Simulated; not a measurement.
# Mn2As2Zn, HSE06: a self-consistent calculation at fixed positions

Program: an electronic-structure code (development build), plane waves with its own PAW datasets. The cell matches entry 1536588 of the Crystallography Open Database, at 1.041 times its volume per atom.

## Input

Lengths are in Å, energies in eV and positions fractional. Keys for the starting density, mixing and convergence are left out.

```yaml
crystal:
  lattice:
    - [4.15451242, 0.0, 0.0]
    - [-2.07725621, 3.59791519, 0.0]
    - [0.0, 0.0, 6.66100405]
  atoms:
    - { symbol: Mn, position: [0.3333, 0.6667, 0.36944], spin: 4.5 }
    - { symbol: Mn, position: [0.6667, 0.3333, 0.63056], spin: -4.5 }
    - { symbol: As, position: [0.3333, 0.6667, 0.76793], spin: 0.0 }
    - { symbol: As, position: [0.6667, 0.3333, 0.23207], spin: 0.0 }
    - { symbol: Zn, position: [0.0, 0.0, 0.0], spin: 0.0 }
kpoints:
  mp_grid: { grid: [3, 3, 2], shift: [0, 0, 0] }
magnetization:
  spin_polarized: true
scf:
  occupations: { method: cold, width: 0.0107 }
hamiltonian:
  pseudopotentials: { kind: paw }
  xc: hse06
basis:
  ecutwfc: 420
```

## Result

The hybrid ran on the mesh above. Its free energy and density were then corrected to a 5×5×3 mesh, by adding the change that a PBE run showed between the two meshes.

- Free energy: -20830.7141 eV per cell, -4166.1428 eV per atom (its zero depends on the PAW datasets)
- Valence electrons: 72
- k-points at the start of the run: 8
- Spin: collinear
- Total spin moment of the cell: about 0.0 μB

Electrons near each atom are the smooth valence density's integral over a sphere (radii in Å: Mn 1.40, As 1.40, Zn 1.40). The spheres may overlap, only waves up to 11 Å⁻¹ are summed, and the values aren't ionic charges. The spin moments are the program's own, from other spheres that don't overlap.

| Atom | Electrons | Spin moment, μB |
|---|---|---|
| Mn 1 | 14.07 | 4.27 |
| Mn 2 | 14.07 | -4.27 |
| As 3 | 14.27 | -0.04 |
| As 4 | 14.27 | 0.04 |
| Zn 5 | 10.87 | 0.00 |

Long-wave Fourier components of the smooth valence density, as its integral over the cell times exp(-iG·r), in electrons:

| h k l | d, Å | Re | Im |
|---|---|---|---|
| 0 0 1 | 6.661 | -4.61 | 0.00 |
| 0 1 0 | 3.598 | -13.5 | 0.00 |
| 1 0 0 | 3.598 | -13.5 | 0.00 |
| 1 -1 0 | 3.598 | -13.5 | 0.00 |
| 0 0 2 | 3.330 | -13.7 | 0.00 |
| 0 1 1 | 3.166 | 10.1 | 0.00 |
| 0 1 -1 | 3.166 | 19.3 | 0.00 |
| 1 0 1 | 3.166 | 19.3 | 0.00 |
| 1 0 -1 | 3.166 | 10.1 | 0.00 |
| 1 -1 1 | 3.166 | 10.1 | 0.00 |
| 1 -1 -1 | 3.166 | 19.3 | 0.00 |
| 0 1 2 | 2.444 | -2.39 | 0.00 |
| 0 1 -2 | 2.444 | 35.2 | 0.00 |
| 1 0 2 | 2.444 | 35.2 | 0.00 |

This state isn't known to be the ground state.
